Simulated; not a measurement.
# MgZnAg2, HSE06 with spin-orbit coupling: a self-consistent calculation at fixed positions

Program: an electronic-structure code (development build), plane waves with its own PAW datasets. The cell is strained, with displaced atoms. It was generated, and needn't be a real material.

## Input

Lengths are in Å, energies in eV and positions fractional. Keys for the starting density, mixing and convergence are left out.

```yaml
crystal:
  lattice:
    - [0.012117, 3.280455, 3.239791]
    - [3.379562, 0.001938, 3.24997]
    - [3.284942, 3.196014, 0.096558]
  atoms:
    - { symbol: Mg, position: [0.043742, 0.970688, 0.931171] }
    - { symbol: Zn, position: [0.453677, 0.51217, 0.516139] }
    - { symbol: Ag, position: [0.188151, 0.296589, 0.206342] }
    - { symbol: Ag, position: [0.728452, 0.716241, 0.705662] }
kpoints:
  mp_grid: { grid: [3, 3, 3], shift: [0, 0, 0] }
magnetization:
  noncollinear: true
  spin_orbit: true
scf:
  occupations: { method: fermi_dirac, width: 0.0745 }
hamiltonian:
  pseudopotentials: { kind: paw_fr }
  xc: hse06
basis:
  ecutwfc: 420
```

## Result

The hybrid ran on the mesh above. Its free energy and density were then corrected to a 5×5×5 mesh, by adding the change that a PBE run showed between the two meshes.

- Free energy: -20428.4467 eV per cell, -5107.1117 eV per atom (its zero depends on the PAW datasets)
- Valence electrons: 60
- k-points at the start of the run: 14
- Spin: spinor wavefunctions, with every site's spin moment under 0.01 μB

Electrons near each atom are the smooth valence density's integral over a sphere (radii in Å: Mg 1.40, Zn 1.40, Ag 1.40). The spheres may overlap, only waves up to 11 Å⁻¹ are summed, and the values aren't ionic charges.

| Atom | Electrons |
|---|---|
| Mg 1 | 9.09 |
| Zn 2 | 11.23 |
| Ag 3 | 18.19 |
| Ag 4 | 18.16 |

Long-wave Fourier components of the smooth valence density, as its integral over the cell times exp(-iG·r), in electrons:

| h k l | d, Å | Re | Im |
|---|---|---|---|
| 1 1 1 | 3.798 | 1.24 | 3.34 |
| 0 1 0 | 3.791 | -9.04 | 2.45 |
| 1 0 0 | 3.779 | 1.99 | -3.89 |
| 0 0 1 | 3.649 | -2.33 | 4.16 |
| 0 1 1 | 3.324 | -10.7 | -3.43 |
| 1 0 1 | 3.236 | -6.80 | -10.8 |
| 1 1 0 | 3.194 | -9.78 | -4.57 |
| 1 -1 0 | 2.349 | 30.3 | 5.43 |
| 1 2 1 | 2.342 | 29.4 | 11.7 |
| 2 1 1 | 2.305 | 27.1 | 16.9 |
| 1 1 2 | 2.289 | 25.5 | 18.1 |
| 1 0 -1 | 2.266 | 30.5 | -1.59 |
| 0 1 -1 | 2.243 | 30.6 | -7.14 |
| 0 2 1 | 2.020 | 5.84 | 7.40 |

This state isn't known to be the ground state.
